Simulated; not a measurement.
# Tm2Pb6, PBE +U: a self-consistent calculation at fixed positions

Program: an electronic-structure code (development build), plane waves with its own PAW datasets. The cell matches entry 1522333 of the Crystallography Open Database, at 1.047 times its volume per atom.

## Input

Lengths are in Å, energies in eV and positions fractional. Keys for the starting density, mixing and convergence are left out.

```yaml
crystal:
  lattice:
    - [4.86730605, 0.0, 0.0]
    - [0.0, 9.7346121, 0.0]
    - [0.0, 0.0, 4.86730605]
  atoms:
    - { symbol: Tm, position: [0.0, 0.0, 0.0], spin: 2.0 }
    - { symbol: Tm, position: [0.0, 0.5, 0.0], spin: -2.0 }
    - { symbol: Pb, position: [0.0, 0.25, 0.5] }
    - { symbol: Pb, position: [0.0, 0.75, 0.5] }
    - { symbol: Pb, position: [0.5, 0.0, 0.5] }
    - { symbol: Pb, position: [0.5, 0.5, 0.5] }
    - { symbol: Pb, position: [0.5, 0.25, 0.0] }
    - { symbol: Pb, position: [0.5, 0.75, 0.0] }
kpoints:
  mp_grid: { grid: [4, 2, 4], shift: [0.5, 0.0, 0.5] }
magnetization:
  spin_polarized: true
scf:
  occupations: { method: fermi_dirac }
hamiltonian:
  pseudopotentials: { kind: paw }
  xc: pbe
  hubbard:
    projectors: all-electron-ortho-atomic
    sites: [{ species: Tm, l: f, u_eff: 2.03 }]
basis:
  ecutwfc: 420
```

## Result

- Free energy: -97263.7873 eV per cell, -12157.9734 eV per atom (its zero depends on the PAW datasets)
- Energy extrapolated to zero smearing: -97263.7079 eV per cell
- Valence electrons: 130
- k-points at the start of the run: 16 (the crystal's symmetry wasn't imposed)
- Spin: collinear
- Total spin moment of the cell: about 0.0 μB

Electrons near each atom are the smooth valence density's integral over a sphere (radii in Å: Tm 1.40, Pb 1.40). The spheres may overlap, only waves up to 11 Å⁻¹ are summed, and the values aren't ionic charges. The spin moments are the program's own, from other spheres that don't overlap.

| Atom | Electrons | Spin moment, μB |
|---|---|---|
| Tm 1 | 20.82 | 1.14 |
| Tm 2 | 20.82 | -1.14 |
| Pb 3 | 12.04 | 0.00 |
| Pb 4 | 12.04 | 0.00 |
| Pb 5 | 12.05 | 0.00 |
| Pb 6 | 12.05 | 0.00 |
| Pb 7 | 12.04 | 0.00 |
| Pb 8 | 12.04 | 0.00 |

Long-wave Fourier components of the smooth valence density, as its integral over the cell times exp(-iG·r), in electrons:

| h k l | d, Å | Re | Im |
|---|---|---|---|
| 0 0 1 | 4.867 | 17.3 | 0.00 |
| 0 2 0 | 4.867 | 17.3 | 0.00 |
| 1 0 0 | 4.867 | 17.3 | 0.00 |
| 0 2 1 | 3.442 | 16.8 | 0.00 |
| 0 2 -1 | 3.442 | 16.8 | 0.00 |
| 1 0 1 | 3.442 | 16.8 | 0.00 |
| 1 0 -1 | 3.442 | 16.8 | 0.00 |
| 1 2 0 | 3.442 | 16.8 | 0.00 |
| 1 -2 0 | 3.442 | 16.8 | 0.00 |
| 1 2 1 | 2.810 | 72.1 | 0.00 |
| 1 2 -1 | 2.810 | 72.1 | 0.00 |
| 1 -2 1 | 2.810 | 72.1 | 0.00 |
| 1 -2 -1 | 2.810 | 72.1 | 0.00 |
| 0 0 2 | 2.434 | 62.3 | 0.00 |

This state isn't known to be the ground state. An open f shell has many self-consistent states, and a run often ends in a higher one.
